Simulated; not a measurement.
# Cu2S2Fe2O2, a composed functional: a self-consistent calculation at fixed positions

Program: an electronic-structure code (development build), plane waves with its own PAW datasets. The cell matches entry 7129253 of the Crystallography Open Database, at 0.987 times its volume per atom.

## Input

Lengths are in Å, energies in eV and positions fractional. Keys for the starting density, mixing and convergence are left out.

```yaml
crystal:
  lattice:
    - [3.804881, 0.0, 0.0]
    - [0.0, 3.804881, 0.0]
    - [0.0, 0.0, 8.606503]
  atoms:
    - { symbol: Cu, position: [0.75, 0.25, 0.5] }
    - { symbol: Cu, position: [0.25, 0.75, 0.5] }
    - { symbol: S, position: [0.25, 0.25, 0.3442] }
    - { symbol: S, position: [0.75, 0.75, 0.6558] }
    - { symbol: Fe, position: [0.25, 0.75, 0.0] }
    - { symbol: Fe, position: [0.75, 0.25, 0.0] }
    - { symbol: O, position: [0.25, 0.25, 0.9256] }
    - { symbol: O, position: [0.75, 0.75, 0.0744] }
kpoints:
  mp_grid: { grid: [5, 5, 2], shift: [0.5, 0.5, 0.5] }
magnetization:
  spin_polarized: false
scf:
  occupations: { method: methfessel_paxton, width: 0.1577 }
  lower_state_search: "off"
hamiltonian:
  pseudopotentials: { kind: paw }
  xc: { exchange: r2scan, correlation: pbesol }
basis:
  ecutwfc: 500
```

## Result

- Free energy: -25203.9872 eV per cell, -3150.4984 eV per atom (its zero depends on the PAW datasets)
- Energy extrapolated to zero smearing: -25203.9906 eV per cell
- Valence electrons: 94
- k-points at the start of the run: 6
- Spin: not polarised

Electrons near each atom are the smooth valence density's integral over a sphere (radii in Å: Cu 1.40, S 1.32, Fe 1.40, O 0.95). The spheres may overlap, only waves up to 11 Å⁻¹ are summed, and the values aren't ionic charges.

| Atom | Electrons |
|---|---|
| Cu 1 | 18.79 |
| Cu 2 | 18.79 |
| S 3 | 5.36 |
| S 4 | 5.36 |
| Fe 5 | 15.77 |
| Fe 6 | 15.77 |
| O 7 | 5.66 |
| O 8 | 5.66 |

Long-wave Fourier components of the smooth valence density, as its integral over the cell times exp(-iG·r), in electrons:

| h k l | d, Å | Re | Im |
|---|---|---|---|
| 0 0 1 | 8.607 | -1.92 | 0.00 |
| 0 0 2 | 4.303 | 62.3 | 0.00 |
| 0 1 1 | 3.480 | -0.99 | 0.00 |
| 0 1 -1 | 3.480 | 0.99 | 0.00 |
| 1 0 1 | 3.480 | -0.99 | 0.00 |
| 1 0 -1 | 3.480 | 0.99 | 0.00 |
| 0 0 3 | 2.869 | -0.32 | 0.00 |
| 0 1 2 | 2.850 | 11.3 | 0.00 |
| 0 1 -2 | 2.850 | -11.3 | 0.00 |
| 1 0 2 | 2.850 | 11.3 | 0.00 |
| 1 0 -2 | 2.850 | -11.3 | 0.00 |
| 1 1 0 | 2.691 | 36.5 | 0.00 |
| 1 -1 0 | 2.691 | -36.5 | 0.00 |
| 1 1 1 | 2.568 | -11.1 | 0.00 |

This state isn't known to be the ground state.
